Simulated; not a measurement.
# O10V4Li2, r2SCAN: a self-consistent calculation at fixed positions

Program: an electronic-structure code (development build), plane waves with its own PAW datasets. The cell is strained, with displaced atoms. It was generated, and needn't be a real material.

## Input

Lengths are in Å, energies in eV and positions fractional. Keys for the starting density, mixing and convergence are left out.

```yaml
crystal:
  lattice:
    - [-11.0156393, 0.20667814, 0.14662235]
    - [0.06756292, -4.76923955, 1.82413972]
    - [-0.11453768, 4.76674686, 1.81728452]
  atoms:
    - { symbol: O, position: [0.87721633, 0.9745474, 0.0649117] }
    - { symbol: O, position: [0.12427742, 0.04413178, 0.95672072] }
    - { symbol: O, position: [0.3752226, 0.04244897, 0.94670864] }
    - { symbol: O, position: [0.62813695, 0.9416513, 0.0394267] }
    - { symbol: V, position: [0.59688027, 0.78058575, 0.18789777] }
    - { symbol: V, position: [0.39722774, 0.20702487, 0.81273842] }
    - { symbol: V, position: [0.10683671, 0.19998902, 0.79047296] }
    - { symbol: V, position: [0.89672323, 0.79209637, 0.20910644] }
    - { symbol: O, position: [0.92325134, 0.24525426, 0.77535875] }
    - { symbol: O, position: [0.07483052, 0.78036731, 0.24695944] }
    - { symbol: O, position: [0.42211136, 0.76271542, 0.2469822] }
    - { symbol: O, position: [0.57273077, 0.22842462, 0.75552701] }
    - { symbol: Li, position: [0.25090845, 0.88909147, 0.10702352] }
    - { symbol: Li, position: [0.75050889, 0.1137941, 0.8999524] }
    - { symbol: O, position: [0.75596552, 0.71651885, 0.28111907] }
    - { symbol: O, position: [0.24993935, 0.27077536, 0.72238379] }
kpoints:
  mp_grid: { grid: [2, 5, 5], shift: [0.5, 0.5, 0.5] }
magnetization:
  spin_polarized: false
scf:
  occupations: { method: fermi_dirac }
  lower_state_search: "off"
hamiltonian:
  pseudopotentials: { kind: paw }
  xc: r2scan
basis:
  ecutwfc: 500
```

## Result

- Free energy: -17777.0744 eV per cell, -1111.0672 eV per atom (its zero depends on the PAW datasets)
- Energy extrapolated to zero smearing: -17777.0050 eV per cell
- Valence electrons: 118
- k-points at the start of the run: 25
- Spin: not polarised

Electrons near each atom are the smooth valence density's integral over a sphere (radii in Å: O 0.95, V 1.40, Li 1.40). The spheres may overlap, only waves up to 11 Å⁻¹ are summed, and the values aren't ionic charges.

| Atom | Electrons |
|---|---|
| O 1 | 5.78 |
| O 2 | 5.82 |
| O 3 | 6.08 |
| O 4 | 5.92 |
| V 5 | 14.49 |
| V 6 | 15.12 |
| V 7 | 14.64 |
| V 8 | 14.65 |
| O 9 | 5.79 |
| O 10 | 5.79 |
| O 11 | 5.82 |
| O 12 | 5.81 |
| Li 13 | 3.17 |
| Li 14 | 3.23 |
| O 15 | 5.86 |
| O 16 | 5.91 |

Long-wave Fourier components of the smooth valence density, as its integral over the cell times exp(-iG·r), in electrons:

| h k l | d, Å | Re | Im |
|---|---|---|---|
| 1 0 0 | 11.007 | -0.10 | -0.62 |
| 2 0 0 | 5.503 | 9.24 | 0.88 |
| 0 1 -1 | 4.765 | -47.2 | -1.74 |
| 1 -1 1 | 4.435 | 12.0 | -0.26 |
| 1 1 -1 | 4.314 | -11.9 | 0.92 |
| 2 -1 1 | 3.672 | -13.6 | -1.09 |
| 3 0 0 | 3.669 | -2.00 | 0.38 |
| 2 1 -1 | 3.537 | -9.24 | -0.02 |
| 0 1 0 | 3.403 | 31.2 | 0.00 |
| 0 0 1 | 3.398 | 32.0 | -0.31 |
| 1 0 1 | 3.283 | 20.7 | -0.87 |
| 1 1 0 | 3.262 | -20.8 | -1.99 |
| 1 -1 0 | 3.241 | 22.6 | -0.76 |
| 1 0 -1 | 3.213 | -23.2 | 1.08 |

This state isn't known to be the ground state.
